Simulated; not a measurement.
# Cl8V2, PBE: a self-consistent calculation at fixed positions

Program: an electronic-structure code (development build), plane waves with its own PAW datasets. The cell is a known structure type with other elements put in, then strained and with its atoms displaced. It was generated, and needn't be a real material.

## Input

Lengths are in Å, energies in eV and positions fractional. Keys for the starting density, mixing and convergence are left out.

```yaml
crystal:
  lattice:
    - [0.048965, 6.753252, -0.006443]
    - [3.88211, -3.352659, 4.346525]
    - [4.336901, 3.411075, -4.444391]
  atoms:
    - { symbol: Cl, position: [0.671753, 0.195796, 0.841136] }
    - { symbol: Cl, position: [0.366325, 0.801718, 0.114787] }
    - { symbol: Cl, position: [0.270123, 0.743807, 0.710007] }
    - { symbol: Cl, position: [0.229819, 0.238083, 0.290281] }
    - { symbol: Cl, position: [0.731104, 0.239335, 0.266066] }
    - { symbol: Cl, position: [0.746088, 0.726392, 0.7051] }
    - { symbol: Cl, position: [0.194252, 0.209631, 0.814853] }
    - { symbol: Cl, position: [0.778812, 0.751567, 0.171222] }
    - { symbol: V, position: [0.237953, 0.003753, 0.004719] }
    - { symbol: V, position: [0.758361, 0.989048, 0.996008] }
kpoints:
  mp_grid: { grid: [4, 3, 3], shift: [0.5, 0.5, 0.0] }
magnetization:
  spin_polarized: false
scf:
  occupations: { method: fermi_dirac, width: 0.0353 }
  lower_state_search: "off"
hamiltonian:
  pseudopotentials: { kind: paw }
  xc: pbe
basis:
  ecutwfc: 420
```

## Result

- Free energy: -14470.7112 eV per cell, -1447.0711 eV per atom (its zero depends on the PAW datasets)
- Energy extrapolated to zero smearing: -14470.7106 eV per cell
- Valence electrons: 82
- k-points at the start of the run: 18
- Spin: not polarised

Electrons near each atom are the smooth valence density's integral over a sphere (radii in Å: Cl 1.28, V 1.40). The spheres may overlap, only waves up to 11 Å⁻¹ are summed, and the values aren't ionic charges.

| Atom | Electrons |
|---|---|
| Cl 1 | 6.24 |
| Cl 2 | 6.36 |
| Cl 3 | 6.16 |
| Cl 4 | 6.19 |
| Cl 5 | 6.22 |
| Cl 6 | 6.17 |
| Cl 7 | 6.21 |
| Cl 8 | 6.18 |
| V 9 | 12.35 |
| V 10 | 12.66 |

Long-wave Fourier components of the smooth valence density, as the integral over the cell of the density times exp(-iG·r), in electrons:

| h k l | d, Å | Re | Im |
|---|---|---|---|
| 0 0 1 | 6.176 | 30.2 | 1.15 |
| 0 1 0 | 5.828 | 27.3 | 0.77 |
| 1 -1 1 | 5.357 | -0.62 | -0.01 |
| 1 0 0 | 5.348 | -2.86 | 1.15 |
| 1 0 1 | 5.251 | 0.83 | 1.02 |
| 1 -1 0 | 5.178 | 2.79 | 1.14 |
| 0 1 -1 | 4.389 | 26.6 | 1.19 |
| 0 1 1 | 4.103 | 18.6 | 0.69 |
| 1 -1 2 | 3.433 | -1.01 | 0.97 |
| 1 0 -1 | 3.408 | -2.68 | 0.38 |
| 2 -1 1 | 3.376 | -17.5 | -0.64 |
| 1 0 2 | 3.333 | 1.05 | 0.06 |
| 1 1 0 | 3.306 | -2.24 | -3.04 |
| 1 -1 -1 | 3.294 | -0.20 | 1.21 |

This state isn't known to be the ground state.
